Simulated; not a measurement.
# F12Rh4, PBE: a self-consistent calculation at fixed positions

Program: an electronic-structure code (development build), plane waves with its own PAW datasets. The cell is a known structure type with other elements put in, then strained and with its atoms displaced. It was generated, and needn't be a real material.

## Input

Lengths are in Å, energies in eV and positions fractional. Keys for the starting density, mixing and convergence are left out.

```yaml
crystal:
  lattice:
    - [6.027349, 0.012028, 0.019734]
    - [0.012833, 6.417217, -0.021763]
    - [0.013283, -0.01373, 4.029859]
  atoms:
    - { symbol: F, position: [0.53727, 0.264055, 0.608892] }
    - { symbol: F, position: [0.981635, 0.753363, 0.038168] }
    - { symbol: F, position: [0.02196, 0.220917, 0.883205] }
    - { symbol: F, position: [0.477827, 0.7605, 0.404413] }
    - { symbol: Rh, position: [0.367812, 0.251545, 0.056933] }
    - { symbol: Rh, position: [0.129722, 0.728252, 0.554066] }
    - { symbol: Rh, position: [0.873593, 0.246902, 0.387904] }
    - { symbol: Rh, position: [0.633264, 0.766021, 0.931427] }
    - { symbol: F, position: [0.203363, 0.062888, 0.368686] }
    - { symbol: F, position: [0.332042, 0.923989, 0.906533] }
    - { symbol: F, position: [0.663963, 0.432415, 0.090745] }
    - { symbol: F, position: [0.828329, 0.559953, 0.661508] }
    - { symbol: F, position: [0.838063, 0.931243, 0.603431] }
    - { symbol: F, position: [0.664405, 0.041367, 0.109458] }
    - { symbol: F, position: [0.343176, 0.562974, 0.87831] }
    - { symbol: F, position: [0.160123, 0.474335, 0.410261] }
kpoints:
  mp_grid: { grid: [3, 3, 5], shift: [0.5, 0.0, 0.0] }
magnetization:
  spin_polarized: false
scf:
  occupations: { method: fermi_dirac }
  lower_state_search: "off"
hamiltonian:
  pseudopotentials: { kind: paw }
  xc: pbe
basis:
  ecutwfc: 420
```

## Result

- Free energy: -35289.9893 eV per cell, -2205.6243 eV per atom (its zero depends on the PAW datasets)
- Energy extrapolated to zero smearing: -35289.7499 eV per cell
- Valence electrons: 152
- k-points at the start of the run: 23
- Spin: not polarised

Electrons near each atom are the smooth valence density's integral over a sphere (radii in Å: F 0.96, Rh 1.40). The spheres may overlap, only waves up to 11 Å⁻¹ are summed, and the values aren't ionic charges.

| Atom | Electrons |
|---|---|
| F 1 | 6.66 |
| F 2 | 6.68 |
| F 3 | 6.65 |
| F 4 | 6.67 |
| Rh 5 | 16.01 |
| Rh 6 | 16.51 |
| Rh 7 | 15.85 |
| Rh 8 | 16.26 |
| F 9 | 6.69 |
| F 10 | 6.69 |
| F 11 | 6.69 |
| F 12 | 6.70 |
| F 13 | 6.69 |
| F 14 | 6.73 |
| F 15 | 6.70 |
| F 16 | 6.82 |

Long-wave Fourier components of the smooth valence density, as the integral over the cell of the density times exp(-iG·r), in electrons:

| h k l | d, Å | Re | Im |
|---|---|---|---|
| 0 1 0 | 6.417 | 0.41 | 2.62 |
| 1 0 0 | 6.027 | -0.91 | -0.03 |
| 1 1 0 | 4.402 | -0.71 | 2.33 |
| 1 -1 0 | 4.384 | -2.45 | 1.42 |
| 0 0 1 | 4.030 | 4.35 | 1.43 |
| 0 1 -1 | 3.423 | 22.0 | 2.43 |
| 0 1 1 | 3.402 | -15.1 | -5.13 |
| 1 0 1 | 3.360 | -26.6 | 2.58 |
| 1 0 -1 | 3.340 | -24.5 | 2.60 |
| 0 2 0 | 3.208 | -32.8 | -0.82 |
| 2 0 0 | 3.014 | -4.54 | 0.52 |
| 1 -1 1 | 2.981 | 24.1 | 2.01 |
| 1 1 1 | 2.973 | -21.2 | -4.24 |
| 1 1 -1 | 2.972 | -14.7 | -0.71 |

This state isn't known to be the ground state.
